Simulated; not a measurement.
# Au2Y2Mn4, r2SCAN: a self-consistent calculation at fixed positions

Program: an electronic-structure code (development build), plane waves with its own PAW datasets. The cell is disordered. It was generated, and needn't be a real material.

## Input

Lengths are in Å, energies in eV and positions fractional. Keys for the starting density, mixing and convergence are left out.

```yaml
crystal:
  lattice:
    - [6.007042, 0.861428, -0.300682]
    - [-1.23318, 5.061795, -1.157233]
    - [-0.473062, 0.892769, 5.343244]
  atoms:
    - { symbol: Au, position: [0.085085, 0.458875, 0.524814] }
    - { symbol: Au, position: [0.323716, 0.041197, 0.785057] }
    - { symbol: "Y", position: [0.325034, 0.516396, 0.083257] }
    - { symbol: "Y", position: [0.869584, 0.941165, 0.52339] }
    - { symbol: Mn, position: [0.410035, 0.033266, 0.318086] }
    - { symbol: Mn, position: [0.777767, 0.731799, 0.004256] }
    - { symbol: Mn, position: [0.879461, 0.235731, 0.070242] }
    - { symbol: Mn, position: [0.529535, 0.511241, 0.60716] }
kpoints:
  mp_grid: { grid: [3, 4, 4], shift: [0.5, 0.5, 0.5] }
magnetization:
  spin_polarized: false
scf:
  occupations: { method: fermi_dirac }
  lower_state_search: "off"
hamiltonian:
  pseudopotentials: { kind: paw }
  xc: r2scan
basis:
  ecutwfc: 500
```

## Result

- Free energy: -49652.4248 eV per cell, -6206.5531 eV per atom (its zero depends on the PAW datasets)
- Energy extrapolated to zero smearing: -49652.1603 eV per cell
- Valence electrons: 120
- k-points at the start of the run: 24
- Spin: not polarised

Electrons near each atom are the smooth valence density's integral over a sphere (radii in Å: Au 1.40, Y 1.40, Mn 1.40). The spheres may overlap, only waves up to 11 Å⁻¹ are summed, and the values aren't ionic charges.

| Atom | Electrons |
|---|---|
| Au 1 | 17.87 |
| Au 2 | 17.83 |
| Y 3 | 8.87 |
| Y 4 | 8.85 |
| Mn 5 | 14.10 |
| Mn 6 | 14.14 |
| Mn 7 | 14.03 |
| Mn 8 | 14.12 |

Long-wave Fourier components of the smooth valence density, as its integral over the cell times exp(-iG·r), in electrons:

| h k l | d, Å | Re | Im |
|---|---|---|---|
| 1 0 0 | 6.015 | -3.66 | -6.98 |
| 0 0 1 | 5.398 | -4.12 | 5.61 |
| 0 1 0 | 5.312 | -1.10 | -6.22 |
| 1 0 -1 | 4.269 | -4.45 | 18.5 |
| 1 -1 0 | 4.168 | 3.30 | 2.03 |
| 0 1 -1 | 3.879 | 12.1 | 5.36 |
| 1 1 0 | 3.818 | -19.3 | -9.21 |
| 1 0 1 | 3.806 | 9.01 | 10.3 |
| 0 1 1 | 3.700 | 5.06 | -0.62 |
| 1 -1 -1 | 3.369 | -6.60 | -13.2 |
| 1 1 -1 | 3.287 | -2.32 | -10.1 |
| 1 -1 1 | 3.233 | 14.4 | 11.7 |
| 2 0 0 | 3.007 | 0.13 | 28.0 |
| 1 1 1 | 2.971 | 7.80 | -6.41 |

This state isn't known to be the ground state.
